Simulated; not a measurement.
# HfRh, RPBE with spin-orbit coupling: a self-consistent calculation at fixed positions

Program: an electronic-structure code (development build), plane waves with its own PAW datasets. The cell is a known structure type with other elements put in, at an estimated volume. It was generated, and needn't be a real material.

## Input

Lengths are in Å, energies in eV and positions fractional. Keys for the starting density, mixing and convergence are left out.

```yaml
crystal:
  lattice:
    - [3.204524, 0.0, 0.0]
    - [0.0, 3.204524, 0.0]
    - [0.0, 0.0, 3.204524]
  atoms:
    - { symbol: Hf, position: [0.0, 0.0, 0.0] }
    - { symbol: Rh, position: [0.5, 0.5, 0.5] }
kpoints:
  mp_grid: { grid: [6, 6, 6], shift: [0.5, 0.5, 0.5] }
magnetization:
  noncollinear: true
  spin_orbit: true
scf:
  occupations: { method: fermi_dirac }
hamiltonian:
  pseudopotentials: { kind: paw_fr }
  xc: rpbe
basis:
  ecutwfc: 420
```

## Result

- Free energy: -22166.0814 eV per cell, -11083.0407 eV per atom (its zero depends on the PAW datasets)
- Energy extrapolated to zero smearing: -22166.0393 eV per cell
- Valence electrons: 43
- k-points at the start of the run: 10
- Spin: spinor wavefunctions, with every site's spin moment under 0.01 μB

Electrons near each atom are the smooth valence density's integral over a sphere (radii in Å: Hf 1.40, Rh 1.40). The spheres may overlap, only waves up to 11 Å⁻¹ are summed, and the values aren't ionic charges.

| Atom | Electrons |
|---|---|
| Hf 1 | 24.16 |
| Rh 2 | 16.50 |

Long-wave Fourier components of the smooth valence density, as its integral over the cell times exp(-iG·r), in electrons:

| h k l | d, Å | Re | Im |
|---|---|---|---|
| 0 0 1 | 3.204 | 6.81 | 0.00 |
| 0 1 0 | 3.204 | 6.81 | 0.00 |
| 1 0 0 | 3.204 | 6.81 | 0.00 |
| 0 1 1 | 2.266 | 21.8 | 0.00 |
| 0 1 -1 | 2.266 | 21.8 | 0.00 |
| 1 0 1 | 2.266 | 21.8 | 0.00 |
| 1 0 -1 | 2.266 | 21.8 | 0.00 |
| 1 1 0 | 2.266 | 21.8 | 0.00 |
| 1 -1 0 | 2.266 | 21.8 | 0.00 |
| 1 1 1 | 1.850 | 5.24 | 0.00 |
| 1 1 -1 | 1.850 | 5.24 | 0.00 |
| 1 -1 1 | 1.850 | 5.24 | 0.00 |
| 1 -1 -1 | 1.850 | 5.24 | 0.00 |
| 0 0 2 | 1.602 | 13.2 | 0.00 |

This state isn't known to be the ground state.
